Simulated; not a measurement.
# NbCd5, r2SCAN: a self-consistent calculation at fixed positions

Program: an electronic-structure code (development build), plane waves with its own PAW datasets. The cell is a known structure type with other elements put in, at an estimated volume. It was generated, and needn't be a real material.

## Input

Lengths are in Å, energies in eV and positions fractional. Keys for the starting density, mixing and convergence are left out.

```yaml
crystal:
  lattice:
    - [3.043196, 5.270965, 0.0]
    - [-3.043196, 5.270965, 0.0]
    - [0.0, 0.0, 4.72746]
  atoms:
    - { symbol: Nb, position: [0.0, 0.0, 0.0] }
    - { symbol: Cd, position: [0.3333, 0.3334, 0.0] }
    - { symbol: Cd, position: [0.6666, 0.6667, 0.0] }
    - { symbol: Cd, position: [0.5, 0.5, 0.5] }
    - { symbol: Cd, position: [0.5, 0.0, 0.5] }
    - { symbol: Cd, position: [0.0, 0.5, 0.5] }
kpoints:
  mp_grid: { grid: [4, 4, 4], shift: [0.0, 0.0, 0.5] }
magnetization:
  spin_polarized: false
scf:
  occupations: { method: fermi_dirac }
  lower_state_search: "off"
hamiltonian:
  pseudopotentials: { kind: paw }
  xc: r2scan
basis:
  ecutwfc: 500
```

## Result

- Free energy: -45900.6754 eV per cell, -7650.1126 eV per atom (its zero depends on the PAW datasets)
- Energy extrapolated to zero smearing: -45900.5902 eV per cell
- Valence electrons: 113
- k-points at the start of the run: 14
- Spin: not polarised

Electrons near each atom are the smooth valence density's integral over a sphere (radii in Å: Nb 1.40, Cd 1.40). The spheres may overlap, only waves up to 11 Å⁻¹ are summed, and the values aren't ionic charges.

| Atom | Electrons |
|---|---|
| Nb 1 | 10.77 |
| Cd 2 | 18.72 |
| Cd 3 | 18.72 |
| Cd 4 | 18.70 |
| Cd 5 | 18.71 |
| Cd 6 | 18.71 |

Long-wave Fourier components of the smooth valence density, as its integral over the cell times exp(-iG·r), in electrons:

| h k l | d, Å | Re | Im |
|---|---|---|---|
| 0 1 0 | 5.271 | -24.4 | 0.01 |
| 1 0 0 | 5.271 | -24.4 | -0.01 |
| 1 1 0 | 5.271 | -24.4 | 0.00 |
| 0 0 1 | 4.728 | -7.10 | 0.00 |
| 0 1 1 | 3.519 | 7.75 | 0.00 |
| 0 1 -1 | 3.519 | 7.75 | 0.00 |
| 1 0 1 | 3.519 | 7.75 | 0.00 |
| 1 0 -1 | 3.519 | 7.75 | 0.00 |
| 1 1 1 | 3.519 | 7.76 | 0.00 |
| 1 1 -1 | 3.519 | 7.76 | 0.00 |
| 1 -1 0 | 3.043 | 20.2 | 0.02 |
| 1 2 0 | 3.043 | 20.2 | -0.01 |
| 2 1 0 | 3.043 | 20.2 | 0.01 |
| 0 2 0 | 2.635 | 30.0 | 0.01 |

This state isn't known to be the ground state.
